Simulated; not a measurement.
# H2Ru3Ce, a composed functional: a self-consistent calculation at fixed positions

Program: an electronic-structure code (development build), plane waves with its own PAW datasets. The cell is a crystal's, with a point defect. It was generated, and needn't be a real material.

## Input

Lengths are in Å, energies in eV and positions fractional. Keys for the starting density, mixing and convergence are left out.

```yaml
crystal:
  lattice:
    - [5.552333, -0.017125, -0.02528]
    - [-2.790997, 4.965189, 0.051302]
    - [-0.014234, 0.025137, 2.923944]
  atoms:
    - { symbol: H, position: [0.012561, 0.481527, 0.504993] }
    - { symbol: Ru, position: [0.483585, 0.975898, 0.48662] }
    - { symbol: Ru, position: [0.514659, 0.515933, 0.522905] }
    - { symbol: Ru, position: [0.363338, 0.692861, 0.95374] }
    - { symbol: H, position: [0.690099, 0.3554, 0.954218] }
    - { symbol: Ce, position: [0.982523, 0.94811, 0.015128] }
kpoints:
  mp_grid: { grid: [2, 2, 4], shift: [0, 0, 0] }
magnetization:
  spin_polarized: false
scf:
  occupations: { method: fermi_dirac }
hamiltonian:
  pseudopotentials: { kind: paw }
  xc: { exchange: pbesol, correlation: pbesol, exx: { coeff: 0.05 } }
total_charge: -1
basis:
  ecutwfc: 420
```

## Result

The hybrid ran on the mesh above. Its free energy and density were then corrected to a 4×4×6 mesh, by adding the change that a PBEsol run showed between the two meshes.

- Free energy: -23956.3998 eV per cell, -3992.7333 eV per atom (its zero depends on the PAW datasets)
- Valence electrons: 63
- k-points at the start of the run: 12
- Spin: not polarised

Electrons near each atom are the smooth valence density's integral over a sphere (radii in Å: H 0.66, Ru 1.40, Ce 1.40). The spheres may overlap, only waves up to 11 Å⁻¹ are summed, and the values aren't ionic charges.

| Atom | Electrons |
|---|---|
| H 1 | 0.53 |
| Ru 2 | 16.69 |
| Ru 3 | 16.15 |
| Ru 4 | 17.53 |
| H 5 | 0.56 |
| Ce 6 | 9.74 |

Long-wave Fourier components of the smooth valence density, as its integral over the cell times exp(-iG·r), in electrons:

| h k l | d, Å | Re | Im |
|---|---|---|---|
| 0 1 0 | 4.956 | 1.75 | 17.5 |
| 1 -1 0 | 4.856 | 0.50 | 9.83 |
| 1 0 0 | 4.832 | -25.8 | -8.32 |
| 0 0 1 | 2.924 | -5.63 | 3.11 |
| 1 -2 0 | 2.847 | -4.35 | -0.16 |
| 1 1 0 | 2.832 | 12.4 | -5.86 |
| 2 -1 0 | 2.776 | 12.6 | -1.07 |
| 0 1 1 | 2.536 | -1.52 | 2.80 |
| 1 -1 -1 | 2.523 | 1.57 | 4.72 |
| 1 0 -1 | 2.502 | 11.6 | -2.48 |
| 1 0 1 | 2.501 | 14.4 | -7.15 |
| 0 1 -1 | 2.500 | 2.34 | 8.80 |
| 1 -1 1 | 2.487 | -2.31 | 5.32 |
| 0 2 0 | 2.478 | 12.2 | -1.80 |

This state isn't known to be the ground state.
